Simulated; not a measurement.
# P2Ag2K4, BLYP: a self-consistent calculation at fixed positions

Program: an electronic-structure code (development build), plane waves with its own PAW datasets. The cell is strained, with displaced atoms. It was generated, and needn't be a real material.

## Input

Lengths are in Å, energies in eV and positions fractional. Keys for the starting density, mixing and convergence are left out.

```yaml
crystal:
  lattice:
    - [4.77798, 3.907997, -0.07923]
    - [4.617929, -3.703865, -0.110308]
    - [0.115194, -0.024091, -6.145158]
  atoms:
    - { symbol: P, position: [0.255629, 0.745698, 0.745958] }
    - { symbol: P, position: [0.762263, 0.259149, 0.252456] }
    - { symbol: Ag, position: [0.506197, 0.502117, 0.003849] }
    - { symbol: Ag, position: [0.493194, 0.499324, 0.507577] }
    - { symbol: K, position: [0.691298, 0.972877, 0.747308] }
    - { symbol: K, position: [0.289411, 0.039329, 0.241622] }
    - { symbol: K, position: [0.964251, 0.682376, 0.252345] }
    - { symbol: K, position: [0.032665, 0.314903, 0.737623] }
kpoints:
  mp_grid: { grid: [3, 3, 3], shift: [0.0, 0.5, 0.0] }
magnetization:
  spin_polarized: false
scf:
  occupations: { method: fermi_dirac, width: 0.0656 }
  lower_state_search: "off"
hamiltonian:
  pseudopotentials: { kind: paw }
  xc: blyp
basis:
  ecutwfc: 420
```

## Result

- Free energy: -22908.2002 eV per cell, -2863.5250 eV per atom (its zero depends on the PAW datasets)
- Energy extrapolated to zero smearing: -22908.2002 eV per cell
- Valence electrons: 84
- k-points at the start of the run: 14
- Spin: not polarised

Electrons near each atom are the smooth valence density's integral over a sphere (radii in Å: P 1.39, Ag 1.40, K 1.40). The spheres may overlap, only waves up to 11 Å⁻¹ are summed, and the values aren't ionic charges.

| Atom | Electrons |
|---|---|
| P 1 | 4.54 |
| P 2 | 4.49 |
| Ag 3 | 18.17 |
| Ag 4 | 18.18 |
| K 5 | 7.86 |
| K 6 | 7.86 |
| K 7 | 7.87 |
| K 8 | 7.87 |

Long-wave Fourier components of the smooth valence density, as the integral over the cell of the density times exp(-iG·r), in electrons:

| h k l | d, Å | Re | Im |
|---|---|---|---|
| 0 0 1 | 6.141 | -0.58 | 0.38 |
| 1 0 0 | 6.037 | -23.8 | -0.19 |
| 0 1 0 | 5.789 | -25.6 | -0.45 |
| 1 1 0 | 4.692 | 24.2 | -0.87 |
| 1 0 1 | 4.344 | -3.56 | -0.53 |
| 0 1 1 | 4.280 | 3.05 | 0.48 |
| 1 0 -1 | 4.268 | 2.32 | 2.41 |
| 0 1 -1 | 4.148 | -2.27 | 0.56 |
| 1 -1 0 | 3.803 | 19.7 | 0.31 |
| 1 1 1 | 3.801 | -1.04 | -1.17 |
| 1 1 -1 | 3.660 | 1.23 | -1.77 |
| 1 -1 -1 | 3.247 | 21.5 | -0.82 |
| 1 -1 1 | 3.220 | -20.9 | -2.31 |
| 0 0 2 | 3.071 | 1.18 | -3.24 |

This state isn't known to be the ground state.
